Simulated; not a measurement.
# Sr6Ru3O12, r2SCAN: a self-consistent calculation at fixed positions

Program: an electronic-structure code (development build), plane waves with its own PAW datasets. The cell is a slab in vacuum. It was generated, and needn't be a real material.

## Input

Lengths are in Å, energies in eV and positions fractional. Keys for the starting density, mixing and convergence are left out.

```yaml
crystal:
  lattice:
    - [7.103442, 0.0, 0.0]
    - [1.114552, -3.73948, 0.0]
    - [0.0, 0.0, 28.11073919]
  atoms:
    - { symbol: Sr, position: [0.199047, 0.391223, 0.37957981] }
    - { symbol: Sr, position: [0.998277, 0.460579, 0.51528702] }
    - { symbol: Sr, position: [0.802271, 0.561595, 0.6400168] }
    - { symbol: Sr, position: [0.663534, 0.653704, 0.32967437] }
    - { symbol: Sr, position: [0.446276, 0.758065, 0.46026641] }
    - { symbol: Sr, position: [0.278666, 0.777582, 0.6031489] }
    - { symbol: Ru, position: [0.786522, 0.069801, 0.42180988] }
    - { symbol: Ru, position: [0.664521, 0.12041, 0.55476883] }
    - { symbol: Ru, position: [0.450865, 0.214833, 0.69322257] }
    - { symbol: O, position: [0.949185, 0.017075, 0.34765548] }
    - { symbol: O, position: [0.747471, 0.120469, 0.48282881] }
    - { symbol: O, position: [0.504537, 0.209526, 0.62041586] }
    - { symbol: O, position: [0.85834, 0.56837, 0.4114426] }
    - { symbol: O, position: [0.682709, 0.613559, 0.55975747] }
    - { symbol: O, position: [0.455705, 0.697404, 0.69762446] }
    - { symbol: O, position: [0.517962, 0.225213, 0.3905451] }
    - { symbol: O, position: [0.360374, 0.300284, 0.53441561] }
    - { symbol: O, position: [0.185242, 0.353302, 0.67146705] }
    - { symbol: O, position: [0.317775, 0.858532, 0.30237554] }
    - { symbol: O, position: [0.102117, 0.923869, 0.43436381] }
    - { symbol: O, position: [0.946397, 0.998207, 0.57841892] }
kpoints:
  mp_grid: { grid: [3, 5, 1], shift: [0.5, 0.0, 0.0] }
magnetization:
  spin_polarized: false
scf:
  occupations: { method: methfessel_paxton, width: 0.0952 }
  lower_state_search: "off"
hamiltonian:
  pseudopotentials: { kind: paw }
  xc: r2scan
efield:
  axis: 3
  dipole_correction: true
  amplitude: -0.085
basis:
  ecutwfc: 500
```

## Result

- Free energy: -45830.5021 eV per cell, -2182.4049 eV per atom (its zero depends on the PAW datasets)
- Energy extrapolated to zero smearing: -45830.5011 eV per cell
- Valence electrons: 180
- k-points at the start of the run: 8
- Spin: not polarised

Electrons near each atom are the smooth valence density's integral over a sphere (radii in Å: Sr 1.40, Ru 1.40, O 0.95). The spheres may overlap, only waves up to 11 Å⁻¹ are summed, and the values aren't ionic charges.

| Atom | Electrons |
|---|---|
| Sr 1 | 8.16 |
| Sr 2 | 8.06 |
| Sr 3 | 8.03 |
| Sr 4 | 8.00 |
| Sr 5 | 8.03 |
| Sr 6 | 8.10 |
| Ru 7 | 15.84 |
| Ru 8 | 15.48 |
| Ru 9 | 15.42 |
| O 10 | 5.47 |
| O 11 | 5.82 |
| O 12 | 5.66 |
| O 13 | 5.69 |
| O 14 | 5.79 |
| O 15 | 5.66 |
| O 16 | 5.69 |
| O 17 | 5.61 |
| O 18 | 5.61 |
| O 19 | 5.36 |
| O 20 | 5.63 |
| O 21 | 5.69 |

Long-wave Fourier components of the smooth valence density, as its integral over the cell times exp(-iG·r), in electrons:

| h k l | d, Å | Re | Im |
|---|---|---|---|
| 0 0 1 | 28.111 | -132 | 10.2 |
| 0 0 2 | 14.055 | 35.1 | -5.37 |
| 0 0 3 | 9.370 | 28.0 | -7.61 |
| 0 0 4 | 7.028 | -26.9 | 9.55 |
| 1 0 0 | 6.808 | -21.5 | 17.2 |
| 1 0 1 | 6.616 | 16.2 | -40.5 |
| 1 0 -1 | 6.616 | 0.33 | -1.45 |
| 1 0 2 | 6.127 | 5.96 | 43.4 |
| 1 0 -2 | 6.127 | 20.3 | 5.01 |
| 0 0 5 | 5.622 | 3.08 | 4.73 |
| 1 0 3 | 5.508 | -15.1 | -19.3 |
| 1 0 -3 | 5.508 | -12.2 | -11.0 |
| 1 0 4 | 4.890 | 2.44 | -7.59 |
| 1 0 -4 | 4.890 | -14.8 | 1.50 |

This state isn't known to be the ground state.
